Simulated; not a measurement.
# AuNaBa4O7, PBE: a self-consistent calculation at fixed positions

Program: an electronic-structure code (development build), plane waves with its own PAW datasets. The cell is a crystal's, with a point defect. It was generated, and needn't be a real material.

## Input

Lengths are in Å, energies in eV and positions fractional. Keys for the starting density, mixing and convergence are left out.

```yaml
crystal:
  lattice:
    - [0.021314, 5.854221, -0.079028]
    - [5.826153, 0.021314, 0.065602]
    - [2.838725, 3.040174, -7.679806]
  atoms:
    - { symbol: Au, position: [0.005608, 0.014535, 0.994604] }
    - { symbol: Na, position: [0.490448, 0.508509, 0.00978] }
    - { symbol: Ba, position: [0.592777, 0.10595, 0.765541] }
    - { symbol: Ba, position: [0.112278, 0.613212, 0.772644] }
    - { symbol: Ba, position: [0.401994, 0.900204, 0.228132] }
    - { symbol: Ba, position: [0.893708, 0.366183, 0.235468] }
    - { symbol: O, position: [0.353914, 0.349547, 0.303373] }
    - { symbol: O, position: [0.671755, 0.667208, 0.699025] }
    - { symbol: O, position: [0.273687, 0.279483, 0.482881] }
    - { symbol: O, position: [0.74916, 0.742175, 0.500403] }
    - { symbol: O, position: [0.24548, 0.239424, 0.010563] }
    - { symbol: O, position: [0.752298, 0.752137, 0.001089] }
    - { symbol: O, position: [0.760836, 0.245094, 0.004611] }
kpoints:
  mp_grid: { grid: [4, 4, 3], shift: [0.5, 0.5, 0.0] }
magnetization:
  spin_polarized: false
scf:
  occupations: { method: fermi_dirac }
  lower_state_search: "off"
hamiltonian:
  pseudopotentials: { kind: paw }
  xc: pbe
basis:
  ecutwfc: 420
```

## Result

- Free energy: -42407.5954 eV per cell, -3262.1227 eV per atom (its zero depends on the PAW datasets)
- Energy extrapolated to zero smearing: -42407.5926 eV per cell
- Valence electrons: 110
- k-points at the start of the run: 24
- Spin: not polarised

Electrons near each atom are the smooth valence density's integral over a sphere (radii in Å: Au 1.40, Na 1.40, Ba 1.40, O 0.95). The spheres may overlap, only waves up to 11 Å⁻¹ are summed, and the values aren't ionic charges.

| Atom | Electrons |
|---|---|
| Au 1 | 18.24 |
| Na 2 | 8.78 |
| Ba 3 | 7.37 |
| Ba 4 | 7.38 |
| Ba 5 | 7.40 |
| Ba 6 | 7.39 |
| O 7 | 5.77 |
| O 8 | 5.57 |
| O 9 | 5.69 |
| O 10 | 5.49 |
| O 11 | 5.68 |
| O 12 | 5.62 |
| O 13 | 5.71 |

Long-wave Fourier components of the smooth valence density, as its integral over the cell times exp(-iG·r), in electrons:

| h k l | d, Å | Re | Im |
|---|---|---|---|
| 0 0 1 | 7.670 | 32.0 | -1.12 |
| 1 0 1 | 5.518 | 2.83 | 5.45 |
| 0 1 0 | 5.487 | 2.56 | -7.04 |
| 1 0 0 | 5.420 | 1.17 | 4.72 |
| 0 1 1 | 5.405 | 0.91 | -5.62 |
| 1 1 1 | 4.145 | 15.8 | -4.84 |
| 1 -1 0 | 4.113 | 26.4 | 1.88 |
| 1 0 2 | 3.903 | 17.5 | 6.00 |
| 0 1 -1 | 3.886 | 20.3 | -6.79 |
| 0 0 2 | 3.835 | 19.3 | 0.26 |
| 0 1 2 | 3.800 | 14.6 | -4.79 |
| 1 0 -1 | 3.800 | 17.6 | 2.30 |
| 1 -1 1 | 3.678 | 11.6 | 1.05 |
| 1 1 2 | 3.651 | 3.16 | -0.94 |

This state isn't known to be the ground state.
